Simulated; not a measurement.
# Pd2MnW, r2SCAN +U with spin-orbit coupling: a self-consistent calculation at fixed positions

Program: an electronic-structure code (development build), plane waves with its own PAW datasets. The cell is a known structure type with other elements put in, then strained and with its atoms displaced. It was generated, and needn't be a real material.

## Input

Lengths are in Å, energies in eV and positions fractional. Keys for the starting density, mixing and convergence are left out.

```yaml
crystal:
  lattice:
    - [0.090624, 2.943779, 3.028923]
    - [3.060108, 0.030404, 3.089143]
    - [3.042258, 2.986149, 0.048255]
  atoms:
    - { symbol: Pd, position: [0.315133, 0.249787, 0.200646], spin: 1, spin_axis: [0.71361, 0.70045, 0.01132] }
    - { symbol: Pd, position: [0.721854, 0.754521, 0.748751], spin: 1, spin_axis: [0.71361, 0.70045, 0.01132] }
    - { symbol: Mn, position: [0.021748, 0.020685, 0.96949], spin: 4.5, spin_axis: [0.71361, 0.70045, 0.01132] }
    - { symbol: W, position: [0.500883, 0.511509, 0.463645], spin: 1, spin_axis: [0.71361, 0.70045, 0.01132] }
kpoints:
  mp_grid: { grid: [5, 5, 5], shift: [0.5, 0.5, 0.5] }
magnetization:
  noncollinear: true
  spin_orbit: true
scf:
  occupations: { method: gaussian, width: 0.0631 }
hamiltonian:
  pseudopotentials: { kind: paw_fr }
  xc: r2scan
  hubbard:
    projectors: all-electron-ortho-atomic
    sites: [{ species: Mn, l: d, u_eff: 2.89 }]
basis:
  ecutwfc: 500
```

## Result

- Free energy: -28230.0713 eV per cell, -7057.5178 eV per atom (its zero depends on the PAW datasets)
- Energy extrapolated to zero smearing: -28230.0683 eV per cell
- Valence electrons: 65
- k-points at the start of the run: 125
- Spin: spinor wavefunctions
- Total spin moment of the cell: about (2.9, 2.8, 0.0) μB

Electrons near each atom are the smooth valence density's integral over a sphere (radii in Å: Pd 1.40, Mn 1.40, W 1.40). The spheres may overlap, only waves up to 11 Å⁻¹ are summed, and the values aren't ionic charges. The spin moments are the program's own, under a smooth weight round each atom that overlaps its neighbours', so an atom can show some of a neighbour's spin and they needn't add up to the total.

| Atom | Electrons | Spin moment (x, y, z), μB |
|---|---|---|
| Pd 1 | 17.94 | 0.07, 0.07, 0.00 |
| Pd 2 | 17.95 | 0.09, 0.09, 0.00 |
| Mn 3 | 14.70 | 2.80, 2.75, 0.04 |
| W 4 | 12.67 | -0.21, -0.20, 0.00 |

Eigenvalues of the Hubbard occupation matrices (spin and orbital together):

- Mn 3 3d: 0.08 0.10 0.11 0.12 0.14 0.97 0.97 0.98 0.98 0.98

Long-wave Fourier components of the smooth valence density, as its integral over the cell times exp(-iG·r), in electrons:

| h k l | d, Å | Re | Im |
|---|---|---|---|
| 1 1 1 | 3.524 | 6.05 | -2.06 |
| 0 1 0 | 3.476 | 3.02 | -0.85 |
| 0 0 1 | 3.451 | 6.57 | 0.82 |
| 1 0 0 | 3.386 | -4.66 | -0.62 |
| 1 1 0 | 3.033 | -4.96 | -0.40 |
| 0 1 1 | 3.004 | -5.18 | -1.56 |
| 1 0 1 | 2.949 | -5.54 | 1.19 |
| 1 2 1 | 2.174 | 29.0 | -1.04 |
| 1 1 2 | 2.131 | 27.8 | 5.57 |
| 0 1 -1 | 2.119 | 27.3 | -6.51 |
| 2 1 1 | 2.110 | 26.5 | -2.30 |
| 1 0 -1 | 2.097 | 25.3 | -7.39 |
| 1 -1 0 | 2.079 | 26.7 | -1.29 |
| 2 2 1 | 1.843 | -1.85 | -2.04 |

This state isn't known to be the ground state.
